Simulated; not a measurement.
# Hg2Pd2, r2SCAN: a self-consistent calculation at fixed positions

Program: an electronic-structure code (development build), plane waves with its own PAW datasets. The cell is strained, with displaced atoms. It was generated, and needn't be a real material.

## Input

Lengths are in Å, energies in eV and positions fractional. Keys for the starting density, mixing and convergence are left out.

```yaml
crystal:
  lattice:
    - [4.23579, -0.04562, -0.164024]
    - [-0.04562, 4.430579, -0.137201]
    - [-0.142332, -0.119057, 3.818652]
  atoms:
    - { symbol: Hg, position: [0.03578, 0.95283, 0.04693] }
    - { symbol: Pd, position: [0.871199, 0.499789, 0.459263] }
    - { symbol: Pd, position: [0.498718, 0.031253, 0.408371] }
    - { symbol: Hg, position: [0.553495, 0.535703, 0.015875] }
kpoints:
  mp_grid: { grid: [4, 4, 5], shift: [0.5, 0.5, 0.5] }
magnetization:
  spin_polarized: false
scf:
  occupations: { method: gaussian, width: 0.1187 }
  lower_state_search: "off"
hamiltonian:
  pseudopotentials: { kind: paw }
  xc: r2scan
basis:
  ecutwfc: 500
```

## Result

- Free energy: -41623.4931 eV per cell, -10405.8733 eV per atom (its zero depends on the PAW datasets)
- Energy extrapolated to zero smearing: -41623.4871 eV per cell
- Valence electrons: 76
- k-points at the start of the run: 40
- Spin: not polarised

Electrons near each atom are the smooth valence density's integral over a sphere (radii in Å: Hg 1.40, Pd 1.40). The spheres may overlap, only waves up to 11 Å⁻¹ are summed, and the values aren't ionic charges.

| Atom | Electrons |
|---|---|
| Hg 1 | 18.87 |
| Pd 2 | 17.92 |
| Pd 3 | 17.56 |
| Hg 4 | 19.24 |

Long-wave Fourier components of the smooth valence density, as its integral over the cell times exp(-iG·r), in electrons:

| h k l | d, Å | Re | Im |
|---|---|---|---|
| 0 1 0 | 4.423 | -0.57 | 5.28 |
| 1 0 0 | 4.226 | -4.00 | 11.9 |
| 0 0 1 | 3.805 | 4.07 | -16.7 |
| 1 -1 0 | 3.094 | 3.89 | -18.9 |
| 1 1 0 | 3.019 | 3.55 | -12.1 |
| 0 1 -1 | 2.979 | 0.95 | 13.7 |
| 1 0 -1 | 2.942 | 0.22 | -8.52 |
| 0 1 1 | 2.798 | 1.06 | 2.46 |
| 1 0 1 | 2.725 | 3.33 | -4.35 |
| 1 1 -1 | 2.486 | 34.5 | -2.52 |
| 1 -1 -1 | 2.414 | 36.8 | -0.86 |
| 1 -1 1 | 2.386 | 27.7 | 5.53 |
| 1 1 1 | 2.259 | 28.7 | 3.34 |
| 0 2 0 | 2.212 | 32.1 | -2.13 |

This state isn't known to be the ground state.
